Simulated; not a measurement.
# Br6TeCs2, BLYP: a self-consistent calculation at fixed positions

Program: an electronic-structure code (development build), plane waves with its own PAW datasets. The cell matches entry 7222860 of the Crystallography Open Database, at 0.973 times its volume per atom.

## Input

Lengths are in Å, energies in eV and positions fractional. Keys for the starting density, mixing and convergence are left out.

```yaml
crystal:
  lattice:
    - [0.0, 5.387547, 5.387547]
    - [5.387547, 0.0, 5.387547]
    - [5.387547, 5.387547, 0.0]
  atoms:
    - { symbol: Br, position: [0.7514, 0.2486, 0.2486] }
    - { symbol: Br, position: [0.2486, 0.7514, 0.2486] }
    - { symbol: Br, position: [0.2486, 0.7514, 0.7514] }
    - { symbol: Br, position: [0.7514, 0.2486, 0.7514] }
    - { symbol: Br, position: [0.2486, 0.2486, 0.7514] }
    - { symbol: Br, position: [0.7514, 0.7514, 0.2486] }
    - { symbol: Te, position: [0.0, 0.0, 0.0] }
    - { symbol: Cs, position: [0.25, 0.25, 0.25] }
    - { symbol: Cs, position: [0.75, 0.75, 0.75] }
kpoints:
  mp_grid: { grid: [3, 3, 3], shift: [0.0, 0.0, 0.0] }
magnetization:
  spin_polarized: false
scf:
  occupations: { method: fermi_dirac }
  lower_state_search: "off"
hamiltonian:
  pseudopotentials: { kind: paw }
  xc: blyp
basis:
  ecutwfc: 420
```

## Result

- Free energy: -35153.9810 eV per cell, -3905.9979 eV per atom (its zero depends on the PAW datasets)
- Energy extrapolated to zero smearing: -35153.9810 eV per cell
- Valence electrons: 76
- k-points at the start of the run: 4
- Spin: not polarised

Electrons near each atom are the smooth valence density's integral over a sphere (radii in Å: Br 1.40, Te 1.40, Cs 1.40). The spheres may overlap, only waves up to 11 Å⁻¹ are summed, and the values aren't ionic charges.

| Atom | Electrons |
|---|---|
| Br 1 | 6.08 |
| Br 2 | 6.08 |
| Br 3 | 6.08 |
| Br 4 | 6.08 |
| Br 5 | 6.08 |
| Br 6 | 6.08 |
| Te 7 | 13.90 |
| Cs 8 | 6.68 |
| Cs 9 | 6.68 |

Long-wave Fourier components of the smooth valence density, as its integral over the cell times exp(-iG·r), in electrons:

| h k l | d, Å | Re | Im |
|---|---|---|---|
| 0 0 1 | 6.221 | 13.9 | 0.00 |
| 0 1 0 | 6.221 | 13.9 | 0.00 |
| 1 0 0 | 6.221 | 13.9 | 0.00 |
| 1 1 1 | 6.221 | 13.9 | 0.00 |
| 0 1 1 | 5.388 | 11.4 | 0.00 |
| 1 0 1 | 5.388 | 11.4 | 0.00 |
| 1 1 0 | 5.388 | 11.4 | 0.00 |
| 0 1 -1 | 3.810 | 11.5 | 0.00 |
| 1 0 -1 | 3.810 | 11.5 | 0.00 |
| 1 1 2 | 3.810 | 11.5 | 0.00 |
| 1 2 1 | 3.810 | 11.5 | 0.00 |
| 1 -1 0 | 3.810 | 11.5 | 0.00 |
| 2 1 1 | 3.810 | 11.5 | 0.00 |
| 0 1 2 | 3.249 | 9.79 | 0.00 |

This state isn't known to be the ground state.
